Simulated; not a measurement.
# Ru2Te4, RPBE: a self-consistent calculation at fixed positions

Program: an electronic-structure code (development build), plane waves with its own PAW datasets. The cell is a known structure type with other elements put in, at an estimated volume. It was generated, and needn't be a real material.

## Input

Lengths are in Å, energies in eV and positions fractional. Keys for the starting density, mixing and convergence are left out.

```yaml
crystal:
  lattice:
    - [6.34045345, 0.0, 0.0]
    - [0.0, 6.34045345, 0.0]
    - [0.0, 0.0, 4.37098499]
  atoms:
    - { symbol: Ru, position: [0.0, 0.0, 0.0] }
    - { symbol: Ru, position: [0.5, 0.5, 0.5] }
    - { symbol: Te, position: [0.31, 0.31, 0.0] }
    - { symbol: Te, position: [0.19, 0.81, 0.5] }
    - { symbol: Te, position: [0.69, 0.69, 0.0] }
    - { symbol: Te, position: [0.81, 0.19, 0.5] }
kpoints:
  mp_grid: { grid: [3, 3, 4], shift: [0.5, 0.5, 0.0] }
magnetization:
  spin_polarized: false
scf:
  occupations: { method: fermi_dirac, width: 0.0156 }
  lower_state_search: "off"
hamiltonian:
  pseudopotentials: { kind: paw }
  xc: rpbe
basis:
  ecutwfc: 420
```

## Result

- Free energy: -39726.7197 eV per cell, -6621.1199 eV per atom (its zero depends on the PAW datasets)
- Energy extrapolated to zero smearing: -39726.7160 eV per cell
- Valence electrons: 96
- k-points at the start of the run: 9
- Spin: not polarised

Electrons near each atom are the smooth valence density's integral over a sphere (radii in Å: Ru 1.40, Te 1.40). The spheres may overlap, only waves up to 11 Å⁻¹ are summed, and the values aren't ionic charges.

| Atom | Electrons |
|---|---|
| Ru 1 | 14.95 |
| Ru 2 | 14.95 |
| Te 3 | 14.01 |
| Te 4 | 14.01 |
| Te 5 | 14.01 |
| Te 6 | 14.01 |

Long-wave Fourier components of the smooth valence density, as its integral over the cell times exp(-iG·r), in electrons:

| h k l | d, Å | Re | Im |
|---|---|---|---|
| 1 1 0 | 4.483 | 31.7 | 0.00 |
| 1 -1 0 | 4.483 | 31.7 | 0.00 |
| 0 1 1 | 3.599 | 6.42 | 0.00 |
| 0 1 -1 | 3.599 | 6.42 | 0.00 |
| 1 0 1 | 3.599 | 6.42 | 0.00 |
| 1 0 -1 | 3.599 | 6.42 | 0.00 |
| 0 2 0 | 3.170 | -8.25 | 0.00 |
| 2 0 0 | 3.170 | -8.25 | 0.00 |
| 1 1 1 | 3.130 | -33.4 | 0.00 |
| 1 1 -1 | 3.130 | -33.4 | 0.00 |
| 1 -1 1 | 3.130 | 33.4 | 0.00 |
| 1 -1 -1 | 3.130 | 33.4 | 0.00 |
| 1 2 0 | 2.836 | 22.7 | 0.00 |
| 1 -2 0 | 2.836 | -22.7 | 0.00 |

This state isn't known to be the ground state.
